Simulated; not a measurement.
# Bi2Ag2K4, a composed functional: a self-consistent calculation at fixed positions

Program: an electronic-structure code (development build), plane waves with its own PAW datasets. The cell is a slab in vacuum. It was generated, and needn't be a real material.

## Input

Lengths are in Å, energies in eV and positions fractional. Keys for the starting density, mixing and convergence are left out.

```yaml
crystal:
  lattice:
    - [6.79546, 0.0, 0.0]
    - [-0.011859, 6.380935, 0.0]
    - [0.0, 0.0, 22.37720921]
  atoms:
    - { symbol: Bi, position: [0.783214, 0.761708, 0.37985076] }
    - { symbol: Bi, position: [0.375153, 0.25896, 0.54522869] }
    - { symbol: Ag, position: [0.579627, 0.985221, 0.45484532] }
    - { symbol: Ag, position: [0.578792, 0.49002, 0.46365057] }
    - { symbol: K, position: [0.111917, 0.760609, 0.51577418] }
    - { symbol: K, position: [0.058084, 0.242191, 0.41013056] }
    - { symbol: K, position: [0.873964, 0.270262, 0.60223373] }
    - { symbol: K, position: [0.534425, 0.76591, 0.62014924] }
kpoints:
  mp_grid: { grid: [3, 3, 1], shift: [0.5, 0.0, 0.0] }
magnetization:
  spin_polarized: false
scf:
  occupations: { method: fermi_dirac }
  lower_state_search: "off"
hamiltonian:
  pseudopotentials: { kind: paw }
  xc: { exchange: slater, correlation: lda }
efield:
  axis: 3
  dipole_correction: true
basis:
  ecutwfc: 420
```

## Result

- Free energy: -45072.6191 eV per cell, -5634.0774 eV per atom (its zero depends on the PAW datasets)
- Energy extrapolated to zero smearing: -45072.5422 eV per cell
- Valence electrons: 104
- k-points at the start of the run: 5
- Spin: not polarised

Electrons near each atom are the smooth valence density's integral over a sphere (radii in Å: Bi 1.40, Ag 1.40, K 1.40). The spheres may overlap, only waves up to 11 Å⁻¹ are summed, and the values aren't ionic charges.

| Atom | Electrons |
|---|---|
| Bi 1 | 12.88 |
| Bi 2 | 12.92 |
| Ag 3 | 18.02 |
| Ag 4 | 17.99 |
| K 5 | 7.82 |
| K 6 | 7.80 |
| K 7 | 7.81 |
| K 8 | 7.80 |

Long-wave Fourier components of the smooth valence density, as its integral over the cell times exp(-iG·r), in electrons:

| h k l | d, Å | Re | Im |
|---|---|---|---|
| 0 0 1 | 22.377 | -91.3 | -8.13 |
| 0 0 2 | 11.189 | 59.9 | 14.0 |
| 0 0 3 | 7.459 | -24.6 | -16.7 |
| 1 0 0 | 6.795 | -26.5 | 19.5 |
| 1 0 1 | 6.502 | 36.0 | -16.5 |
| 1 0 -1 | 6.502 | 15.5 | -12.9 |
| 0 1 0 | 6.381 | 0.83 | 0.41 |
| 0 1 1 | 6.136 | 6.98 | 0.01 |
| 0 1 -1 | 6.136 | -7.57 | 3.92 |
| 1 0 2 | 5.808 | -40.7 | 3.37 |
| 1 0 -2 | 5.808 | -6.69 | 2.98 |
| 0 0 4 | 5.594 | -0.86 | 16.7 |
| 0 1 2 | 5.543 | -12.2 | -3.57 |
| 0 1 -2 | 5.543 | 10.1 | -10.1 |

This state isn't known to be the ground state.
